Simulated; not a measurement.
# InNTb3, r2SCAN with spin-orbit coupling: a self-consistent calculation at fixed positions

Program: an electronic-structure code (development build), plane waves with its own PAW datasets. The cell is a known structure type with other elements put in, at an estimated volume. It was generated, and needn't be a real material.

## Input

Lengths are in Å, energies in eV and positions fractional. Keys for the starting density, mixing and convergence are left out.

```yaml
crystal:
  lattice:
    - [4.84724, 0.0, 0.0]
    - [0.0, 4.84724, 0.0]
    - [0.0, 0.0, 4.84724]
  atoms:
    - { symbol: In, position: [0.0, 0.0, 0.0] }
    - { symbol: "N", position: [0.5, 0.5, 0.5] }
    - { symbol: Tb, position: [0.5, 0.5, 0.0], spin: 6, spin_axis: [0.0, 0.0, 1.0] }
    - { symbol: Tb, position: [0.0, 0.5, 0.5], spin: 6, spin_axis: [0.0, 0.0, 1.0] }
    - { symbol: Tb, position: [0.5, 0.0, 0.5], spin: 6, spin_axis: [0.0, 0.0, 1.0] }
kpoints:
  mp_grid: { grid: [4, 4, 4], shift: [0.0, 0.0, 0.0] }
magnetization:
  noncollinear: true
  spin_orbit: true
scf:
  occupations: { method: gaussian, width: 0.0121 }
hamiltonian:
  pseudopotentials: { kind: paw_fr }
  xc: r2scan
basis:
  ecutwfc: 500
```

## Result

- Free energy: -35804.6639 eV per cell, -7160.9328 eV per atom (its zero depends on the PAW datasets)
- Energy extrapolated to zero smearing: -35804.6638 eV per cell
- Valence electrons: 75
- k-points at the start of the run: 18
- Spin: spinor wavefunctions
- Total spin moment of the cell: about (0.0, 0.0, 18.2) μB

Electrons near each atom are the smooth valence density's integral over a sphere (radii in Å: In 1.40, N 1.02, Tb 1.40). The spheres may overlap, only waves up to 11 Å⁻¹ are summed, and the values aren't ionic charges. The spin moments are the program's own, under a smooth weight round each atom that overlaps its neighbours', so an atom can show some of a neighbour's spin and they needn't add up to the total.

| Atom | Electrons | Spin moment (x, y, z), μB |
|---|---|---|
| In 1 | 11.55 | 0.00, 0.00, -0.05 |
| N 2 | 4.90 | 0.00, 0.00, 0.08 |
| Tb 3 | 16.77 | 0.00, 0.00, 5.78 |
| Tb 4 | 16.77 | 0.00, 0.00, 5.79 |
| Tb 5 | 16.77 | 0.00, 0.00, 5.79 |

Long-wave Fourier components of the smooth valence density, as its integral over the cell times exp(-iG·r), in electrons:

| h k l | d, Å | Re | Im |
|---|---|---|---|
| 0 0 1 | 4.847 | -9.12 | 0.00 |
| 0 1 0 | 4.847 | -9.13 | 0.00 |
| 1 0 0 | 4.847 | -9.13 | 0.00 |
| 0 1 1 | 3.428 | -0.29 | 0.00 |
| 0 1 -1 | 3.428 | -0.29 | 0.00 |
| 1 0 1 | 3.428 | -0.29 | 0.00 |
| 1 0 -1 | 3.428 | -0.29 | 0.00 |
| 1 1 0 | 3.428 | -0.29 | 0.00 |
| 1 -1 0 | 3.428 | -0.29 | 0.00 |
| 1 1 1 | 2.799 | 36.3 | 0.00 |
| 1 1 -1 | 2.799 | 36.3 | 0.00 |
| 1 -1 1 | 2.799 | 36.3 | 0.00 |
| 1 -1 -1 | 2.799 | 36.3 | 0.00 |
| 0 0 2 | 2.424 | 37.4 | 0.00 |

This state isn't known to be the ground state. An open f shell has many self-consistent states, and a run often ends in a higher one.
